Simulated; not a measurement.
# Lu2I2Si2, a composed functional: a self-consistent calculation at fixed positions

Program: an electronic-structure code (development build), plane waves with its own PAW datasets. The cell is a known structure type with other elements put in, at an estimated volume. It was generated, and needn't be a real material.

## Input

Lengths are in Å, energies in eV and positions fractional. Keys for the starting density, mixing and convergence are left out.

```yaml
crystal:
  lattice:
    - [4.021159, 0.0, 0.0]
    - [0.0, 4.021159, 0.0]
    - [0.0, 0.0, 9.576372]
  atoms:
    - { symbol: Lu, position: [0.75, 0.75, 0.38386] }
    - { symbol: Lu, position: [0.25, 0.25, 0.61614] }
    - { symbol: I, position: [0.25, 0.25, 0.17918] }
    - { symbol: I, position: [0.75, 0.75, 0.82082] }
    - { symbol: Si, position: [0.75, 0.25, 0.5] }
    - { symbol: Si, position: [0.25, 0.75, 0.5] }
kpoints:
  mp_grid: { grid: [5, 5, 2], shift: [0.5, 0.5, 0.5] }
magnetization:
  spin_polarized: false
scf:
  occupations: { method: fermi_dirac }
  lower_state_search: "off"
hamiltonian:
  pseudopotentials: { kind: paw }
  xc: { exchange: r2scan, correlation: pbesol }
total_charge: -1
basis:
  ecutwfc: 500
```

## Result

- Free energy: -45855.5567 eV per cell, -7642.5928 eV per atom (its zero depends on the PAW datasets)
- Energy extrapolated to zero smearing: -45855.5453 eV per cell
- Valence electrons: 93
- k-points at the start of the run: 6
- Spin: not polarised

Electrons near each atom are the smooth valence density's integral over a sphere (radii in Å: Lu 1.40, I 1.40, Si 1.40). The spheres may overlap, only waves up to 11 Å⁻¹ are summed, and the values aren't ionic charges.

| Atom | Electrons |
|---|---|
| Lu 1 | 23.78 |
| Lu 2 | 23.78 |
| I 3 | 15.20 |
| I 4 | 15.20 |
| Si 5 | 4.46 |
| Si 6 | 4.46 |

Long-wave Fourier components of the smooth valence density, as its integral over the cell times exp(-iG·r), in electrons:

| h k l | d, Å | Re | Im |
|---|---|---|---|
| 0 0 1 | 9.576 | -28.9 | 0.00 |
| 0 0 2 | 4.788 | -6.97 | 0.00 |
| 0 1 1 | 3.708 | 3.94 | 0.00 |
| 0 1 -1 | 3.708 | -3.94 | 0.00 |
| 1 0 1 | 3.708 | 3.94 | 0.00 |
| 1 0 -1 | 3.708 | -3.94 | 0.00 |
| 0 0 3 | 3.192 | -2.83 | 0.00 |
| 0 1 2 | 3.079 | -51.0 | 0.00 |
| 0 1 -2 | 3.079 | 51.0 | 0.00 |
| 1 0 2 | 3.079 | -51.0 | 0.00 |
| 1 0 -2 | 3.079 | 51.0 | 0.00 |
| 1 1 0 | 2.843 | -50.5 | 0.00 |
| 1 -1 0 | 2.843 | 50.5 | 0.00 |
| 1 1 1 | 2.726 | 14.5 | 0.00 |

This state isn't known to be the ground state.
